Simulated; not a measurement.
# Ag2Cd4Ga2S8, a composed functional: a self-consistent calculation at fixed positions

Program: an electronic-structure code (development build), plane waves with its own PAW datasets. The cell is strained, with displaced atoms. It was generated, and needn't be a real material.

## Input

Lengths are in Å, energies in eV and positions fractional. Keys for the starting density, mixing and convergence are left out.

```yaml
crystal:
  lattice:
    - [8.253594, -0.212119, -0.131352]
    - [-0.180844, 6.81078, -0.020836]
    - [-0.106531, -0.019821, 6.537616]
  atoms:
    - { symbol: Ag, position: [0.99782, 0.347731, 0.498241] }
    - { symbol: Ag, position: [0.508481, 0.650407, 0.04243] }
    - { symbol: Cd, position: [0.242637, 0.819094, 0.465332] }
    - { symbol: Cd, position: [0.268022, 0.148988, 0.039417] }
    - { symbol: Cd, position: [0.740004, 0.852903, 0.502443] }
    - { symbol: Cd, position: [0.735962, 0.213806, 0.999048] }
    - { symbol: Ga, position: [0.483999, 0.337521, 0.471088] }
    - { symbol: Ga, position: [0.981309, 0.668662, 0.005741] }
    - { symbol: S, position: [0.284765, 0.187883, 0.381268] }
    - { symbol: S, position: [0.224685, 0.856092, 0.890597] }
    - { symbol: S, position: [0.732062, 0.132252, 0.421521] }
    - { symbol: S, position: [0.746129, 0.823586, 0.900382] }
    - { symbol: S, position: [0.013332, 0.677696, 0.378483] }
    - { symbol: S, position: [0.489396, 0.314653, 0.877573] }
    - { symbol: S, position: [0.478368, 0.619195, 0.397671] }
    - { symbol: S, position: [0.994255, 0.359388, 0.87409] }
kpoints:
  mp_grid: { grid: [3, 3, 3], shift: [0.5, 0.0, 0.0] }
magnetization:
  spin_polarized: false
scf:
  occupations: { method: gaussian, width: 0.0105 }
  lower_state_search: "off"
hamiltonian:
  pseudopotentials: { kind: paw }
  xc: { exchange: rpw86, correlation: lda }
basis:
  ecutwfc: 420
```

## Result

- Free energy: -63968.4028 eV per cell, -3998.0252 eV per atom (its zero depends on the PAW datasets)
- Energy extrapolated to zero smearing: -63968.4028 eV per cell
- Valence electrons: 192
- k-points at the start of the run: 14
- Spin: not polarised

Electrons near each atom are the smooth valence density's integral over a sphere (radii in Å: Ag 1.40, Cd 1.40, Ga 1.40, S 1.32). The spheres may overlap, only waves up to 11 Å⁻¹ are summed, and the values aren't ionic charges.

| Atom | Electrons |
|---|---|
| Ag 1 | 18.10 |
| Ag 2 | 18.16 |
| Cd 3 | 18.98 |
| Cd 4 | 19.13 |
| Cd 5 | 19.13 |
| Cd 6 | 18.81 |
| Ga 7 | 12.79 |
| Ga 8 | 12.08 |
| S 9 | 5.82 |
| S 10 | 5.47 |
| S 11 | 5.83 |
| S 12 | 5.41 |
| S 13 | 5.66 |
| S 14 | 5.54 |
| S 15 | 5.76 |
| S 16 | 5.44 |

Long-wave Fourier components of the smooth valence density, as the integral over the cell of the density times exp(-iG·r), in electrons:

| h k l | d, Å | Re | Im |
|---|---|---|---|
| 1 0 0 | 8.242 | -5.07 | 0.25 |
| 0 1 0 | 6.804 | 0.99 | -1.74 |
| 0 0 1 | 6.535 | -1.05 | -14.1 |
| 1 -1 0 | 5.387 | -2.91 | -1.42 |
| 1 0 -1 | 5.204 | -1.93 | -3.63 |
| 1 1 0 | 5.117 | 0.14 | -3.64 |
| 1 0 1 | 5.042 | -20.5 | 10.2 |
| 0 1 -1 | 4.731 | -5.21 | -12.5 |
| 0 1 1 | 4.696 | 0.26 | -11.7 |
| 1 -1 -1 | 4.189 | 8.07 | -11.3 |
| 1 -1 1 | 4.126 | 2.52 | -19.5 |
| 2 0 0 | 4.121 | -11.8 | 1.18 |
| 1 1 -1 | 4.080 | 7.38 | -6.11 |
| 1 1 1 | 3.980 | 1.78 | -11.4 |

This state isn't known to be the ground state.
